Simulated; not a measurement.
# ZnGeLi2, HSE06: a self-consistent calculation at fixed positions

Program: an electronic-structure code (development build), plane waves with its own PAW datasets. The cell is strained, with displaced atoms. It was generated, and needn't be a real material.

## Input

Lengths are in Å, energies in eV and positions fractional. Keys for the starting density, mixing and convergence are left out.

```yaml
crystal:
  lattice:
    - [0.00203, 3.073919, 3.05895]
    - [3.040832, 0.00249, 3.058491]
    - [3.042696, 3.075324, 0.000625]
  atoms:
    - { symbol: Zn, position: [0.744781, 0.723178, 0.737949] }
    - { symbol: Ge, position: [0.505775, 0.497387, 0.532823] }
    - { symbol: Li, position: [0.990033, 0.034115, 0.962074] }
    - { symbol: Li, position: [0.160937, 0.274186, 0.26766] }
kpoints:
  mp_grid: { grid: [3, 3, 3], shift: [0, 0, 0] }
magnetization:
  spin_polarized: false
scf:
  occupations: { method: fermi_dirac }
hamiltonian:
  pseudopotentials: { kind: paw }
  xc: hse06
basis:
  ecutwfc: 420
```

## Result

The hybrid ran on the mesh above. Its free energy and density were then corrected to a 5×5×5 mesh, by adding the change that a PBE run showed between the two meshes.

- Free energy: -8025.3131 eV per cell, -2006.3283 eV per atom (its zero depends on the PAW datasets)
- Valence electrons: 32
- k-points at the start of the run: 14
- Spin: not polarised

Electrons near each atom are the smooth valence density's integral over a sphere (radii in Å: Zn 1.40, Ge 1.40, Li 1.40). The spheres may overlap, only waves up to 11 Å⁻¹ are summed, and the values aren't ionic charges.

| Atom | Electrons |
|---|---|
| Zn 1 | 11.32 |
| Ge 2 | 13.05 |
| Li 3 | 2.84 |
| Li 4 | 2.96 |

Long-wave Fourier components of the smooth valence density, as the integral over the cell of the density times exp(-iG·r), in electrons:

| h k l | d, Å | Re | Im |
|---|---|---|---|
| 1 1 1 | 3.532 | -6.47 | -4.31 |
| 0 0 1 | 3.531 | -9.33 | 9.78 |
| 1 0 0 | 3.529 | -7.81 | 7.99 |
| 0 1 0 | 3.529 | -10.5 | 6.40 |
| 1 0 1 | 3.073 | 1.14 | -3.56 |
| 1 1 0 | 3.058 | 1.58 | -2.97 |
| 0 1 1 | 3.041 | 1.40 | -3.37 |
| 2 1 1 | 2.168 | 16.4 | 1.48 |
| 0 1 -1 | 2.167 | 17.2 | 1.59 |
| 1 1 2 | 2.163 | 16.3 | -0.06 |
| 1 -1 0 | 2.160 | 17.0 | 0.09 |
| 1 2 1 | 2.156 | 16.7 | 1.37 |
| 1 0 -1 | 2.156 | 17.0 | 1.66 |
| 2 1 2 | 1.851 | -6.02 | 8.09 |

This state isn't known to be the ground state.
